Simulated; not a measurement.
# Ga4Sc2, r2SCAN: a self-consistent calculation at fixed positions

Program: an electronic-structure code (development build), plane waves with its own PAW datasets. The cell is disordered. It was generated, and needn't be a real material.

## Input

Lengths are in Å, energies in eV and positions fractional. Keys for the starting density, mixing and convergence are left out.

```yaml
crystal:
  lattice:
    - [4.504209, 0.638675, -0.522745]
    - [0.237054, 4.016761, -0.44307]
    - [0.475216, 0.294092, 6.146008]
  atoms:
    - { symbol: Ga, position: [0.755986, 0.536956, 0.815181] }
    - { symbol: Ga, position: [0.923318, 0.906824, 0.441835] }
    - { symbol: Ga, position: [0.99455, 0.328178, 0.17409] }
    - { symbol: Ga, position: [0.066557, 0.964776, 0.837234] }
    - { symbol: Sc, position: [0.425406, 0.724431, 0.184167] }
    - { symbol: Sc, position: [0.35758, 0.272858, 0.549981] }
kpoints:
  mp_grid: { grid: [4, 5, 3], shift: [0.0, 0.0, 0.0] }
magnetization:
  spin_polarized: false
scf:
  occupations: { method: fermi_dirac, width: 0.0186 }
  lower_state_search: "off"
hamiltonian:
  pseudopotentials: { kind: paw }
  xc: r2scan
basis:
  ecutwfc: 500
```

## Result

- Free energy: -19443.4532 eV per cell, -3240.5755 eV per atom (its zero depends on the PAW datasets)
- Energy extrapolated to zero smearing: -19443.4516 eV per cell
- Valence electrons: 74
- k-points at the start of the run: 31
- Spin: not polarised

Electrons near each atom are the smooth valence density's integral over a sphere (radii in Å: Ga 1.40, Sc 1.40). The spheres may overlap, only waves up to 11 Å⁻¹ are summed, and the values aren't ionic charges.

| Atom | Electrons |
|---|---|
| Ga 1 | 12.25 |
| Ga 2 | 12.29 |
| Ga 3 | 12.37 |
| Ga 4 | 12.34 |
| Sc 5 | 9.55 |
| Sc 6 | 9.57 |

Long-wave Fourier components of the smooth valence density, as its integral over the cell times exp(-iG·r), in electrons:

| h k l | d, Å | Re | Im |
|---|---|---|---|
| 0 0 1 | 6.160 | 0.07 | 0.45 |
| 1 0 0 | 4.478 | 18.2 | 1.63 |
| 0 1 0 | 3.954 | 1.50 | 1.23 |
| 1 0 -1 | 3.657 | 8.02 | 1.17 |
| 1 0 1 | 3.588 | -2.08 | 2.36 |
| 0 1 -1 | 3.409 | -6.88 | 1.03 |
| 1 1 0 | 3.325 | 6.61 | -12.0 |
| 0 1 1 | 3.252 | -9.19 | 3.38 |
| 0 0 2 | 3.080 | -8.18 | 5.20 |
| 1 1 -1 | 3.000 | 4.23 | -24.8 |
| 1 1 1 | 2.857 | 2.41 | -18.6 |
| 1 -1 0 | 2.699 | 15.9 | -4.53 |
| 1 0 -2 | 2.562 | 7.15 | -13.7 |
| 1 0 2 | 2.514 | -11.9 | 7.38 |

This state isn't known to be the ground state.
